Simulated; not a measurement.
# Ge2Al2Nd, PBE: a self-consistent calculation at fixed positions

Program: an electronic-structure code (development build), plane waves with its own PAW datasets. The cell is strained, with displaced atoms. It was generated, and needn't be a real material.

## Input

Lengths are in Å, energies in eV and positions fractional. Keys for the starting density, mixing and convergence are left out.

```yaml
crystal:
  lattice:
    - [2.107633, 3.780043, 0.095288]
    - [-2.057627, 3.751171, 0.070158]
    - [0.040217, 0.152869, 6.727378]
  atoms:
    - { symbol: Ge, position: [0.384071, 0.31998, 0.24516] }
    - { symbol: Ge, position: [0.689248, 0.636977, 0.728963] }
    - { symbol: Al, position: [0.321283, 0.348621, 0.640174] }
    - { symbol: Al, position: [0.61984, 0.685975, 0.358523] }
    - { symbol: Nd, position: [0.009925, 0.981644, 0.002338] }
kpoints:
  mp_grid: { grid: [5, 5, 3], shift: [0.5, 0.5, 0.5] }
magnetization:
  spin_polarized: false
scf:
  occupations: { method: fermi_dirac }
  lower_state_search: "off"
hamiltonian:
  pseudopotentials: { kind: paw }
  xc: pbe
basis:
  ecutwfc: 420
```

## Result

- Free energy: -16996.0702 eV per cell, -3399.2140 eV per atom (its zero depends on the PAW datasets)
- Energy extrapolated to zero smearing: -16995.7604 eV per cell
- Valence electrons: 48
- k-points at the start of the run: 38
- Spin: not polarised

Electrons near each atom are the smooth valence density's integral over a sphere (radii in Å: Ge 1.40, Al 1.40, Nd 1.40). The spheres may overlap, only waves up to 11 Å⁻¹ are summed, and the values aren't ionic charges.

| Atom | Electrons |
|---|---|
| Ge 1 | 13.27 |
| Ge 2 | 13.26 |
| Al 3 | 2.15 |
| Al 4 | 2.16 |
| Nd 5 | 11.61 |

Long-wave Fourier components of the smooth valence density, as its integral over the cell times exp(-iG·r), in electrons:

| h k l | d, Å | Re | Im |
|---|---|---|---|
| 0 0 1 | 6.722 | 7.68 | -0.30 |
| 1 1 0 | 3.763 | -0.63 | 1.17 |
| 1 0 0 | 3.664 | -5.05 | 2.15 |
| 0 1 0 | 3.624 | -4.47 | -0.55 |
| 0 0 2 | 3.361 | -13.1 | -3.57 |
| 1 1 1 | 3.347 | 26.3 | -0.05 |
| 1 0 1 | 3.261 | -7.39 | 2.08 |
| 1 1 -1 | 3.223 | -9.77 | 3.83 |
| 0 1 1 | 3.205 | -7.72 | -2.95 |
| 1 0 -1 | 3.175 | 22.8 | -5.63 |
| 0 1 -1 | 3.175 | 23.8 | 1.91 |
| 1 1 2 | 2.564 | 10.4 | 0.48 |
| 1 0 2 | 2.517 | 16.2 | -1.28 |
| 0 1 2 | 2.478 | 15.1 | 3.62 |

This state isn't known to be the ground state.
